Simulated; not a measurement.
# Hg2Na, r2SCAN: a self-consistent calculation at fixed positions

Program: an electronic-structure code (development build), plane waves with its own PAW datasets. The cell is strained, with displaced atoms. It was generated, and needn't be a real material.

## Input

Lengths are in Å, energies in eV and positions fractional. Keys for the starting density, mixing and convergence are left out.

```yaml
crystal:
  lattice:
    - [2.526983, 4.339231, -0.047846]
    - [-2.597074, 4.379698, 0.074577]
    - [-0.07864, 0.009914, 3.235437]
  atoms:
    - { symbol: Hg, position: [0.336715, 0.333726, 0.495746] }
    - { symbol: Hg, position: [0.66651, 0.672015, 0.492268] }
    - { symbol: Na, position: [0.990168, 0.004664, 0.969649] }
kpoints:
  mp_grid: { grid: [4, 4, 6], shift: [0.5, 0.0, 0.0] }
magnetization:
  spin_polarized: false
scf:
  occupations: { method: gaussian, width: 0.0626 }
  lower_state_search: "off"
hamiltonian:
  pseudopotentials: { kind: paw }
  xc: r2scan
basis:
  ecutwfc: 500
```

## Result

- Free energy: -29145.0990 eV per cell, -9715.0330 eV per atom (its zero depends on the PAW datasets)
- Energy extrapolated to zero smearing: -29145.0977 eV per cell
- Valence electrons: 49
- k-points at the start of the run: 48
- Spin: not polarised

Electrons near each atom are the smooth valence density's integral over a sphere (radii in Å: Hg 1.40, Na 1.40). The spheres may overlap, only waves up to 11 Å⁻¹ are summed, and the values aren't ionic charges.

| Atom | Electrons |
|---|---|
| Hg 1 | 18.60 |
| Hg 2 | 18.60 |
| Na 3 | 8.25 |

Long-wave Fourier components of the smooth valence density, as its integral over the cell times exp(-iG·r), in electrons:

| h k l | d, Å | Re | Im |
|---|---|---|---|
| 0 1 0 | 4.445 | -7.97 | 0.06 |
| 1 0 0 | 4.384 | -8.65 | 0.63 |
| 1 1 0 | 4.359 | -8.43 | 0.70 |
| 0 0 1 | 3.233 | -19.8 | 0.30 |
| 0 1 1 | 2.672 | 17.4 | 1.24 |
| 1 0 -1 | 2.651 | 17.4 | -1.35 |
| 1 1 1 | 2.603 | 16.9 | 1.49 |
| 1 1 -1 | 2.590 | 17.3 | -1.72 |
| 0 1 -1 | 2.561 | 16.3 | -1.92 |
| 1 -1 0 | 2.559 | 27.6 | 0.73 |
| 1 0 1 | 2.555 | 17.1 | 1.85 |
| 1 2 0 | 2.544 | 27.4 | -0.96 |
| 2 1 0 | 2.510 | 27.1 | -0.23 |
| 0 2 0 | 2.223 | -3.82 | 0.01 |

This state isn't known to be the ground state.
